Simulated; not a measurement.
# SeRu, PBE: a self-consistent calculation at fixed positions

Program: an electronic-structure code (development build), plane waves with its own PAW datasets. The cell is a known structure type with other elements put in, then strained and with its atoms displaced. It was generated, and needn't be a real material.

## Input

Lengths are in Å, energies in eV and positions fractional. Keys for the starting density, mixing and convergence are left out.

```yaml
crystal:
  lattice:
    - [-0.027232, 2.801496, 2.782196]
    - [2.762386, 0.026822, 2.728142]
    - [2.814524, 2.799581, -0.025317]
  atoms:
    - { symbol: Se, position: [0.244194, 0.232408, 0.263465] }
    - { symbol: Ru, position: [0.002817, 3.1e-05, 0.004998] }
kpoints:
  mp_grid: { grid: [6, 6, 6], shift: [0.5, 0.5, 0.0] }
magnetization:
  spin_polarized: false
scf:
  occupations: { method: fermi_dirac }
  lower_state_search: "off"
hamiltonian:
  pseudopotentials: { kind: paw }
  xc: pbe
basis:
  ecutwfc: 420
```

## Result

- Free energy: -11347.4343 eV per cell, -5673.7172 eV per atom (its zero depends on the PAW datasets)
- Energy extrapolated to zero smearing: -11347.4065 eV per cell
- Valence electrons: 32
- k-points at the start of the run: 108
- Spin: not polarised

Electrons near each atom are the smooth valence density's integral over a sphere (radii in Å: Se 1.40, Ru 1.40). The spheres may overlap, only waves up to 11 Å⁻¹ are summed, and the values aren't ionic charges.

| Atom | Electrons |
|---|---|
| Se 1 | 15.35 |
| Ru 2 | 15.21 |

Long-wave Fourier components of the smooth valence density, as its integral over the cell times exp(-iG·r), in electrons:

| h k l | d, Å | Re | Im |
|---|---|---|---|
| 1 0 0 | 3.248 | 10.7 | -11.5 |
| 0 0 1 | 3.245 | 9.35 | -11.6 |
| 1 1 1 | 3.206 | 9.50 | 10.7 |
| 0 1 0 | 3.165 | 11.3 | -11.1 |
| 0 1 1 | 2.801 | -1.28 | -0.55 |
| 1 0 1 | 2.787 | -1.29 | 0.03 |
| 1 1 0 | 2.767 | -1.20 | -1.67 |
| 1 0 -1 | 1.997 | 13.5 | 1.02 |
| 1 1 2 | 1.985 | 13.4 | -0.63 |
| 2 1 1 | 1.974 | 13.3 | 0.38 |
| 1 -1 0 | 1.967 | 13.3 | -0.67 |
| 0 1 -1 | 1.953 | 13.0 | 1.65 |
| 1 2 1 | 1.941 | 12.9 | 1.03 |
| 0 1 2 | 1.702 | 4.62 | 6.21 |

This state isn't known to be the ground state.
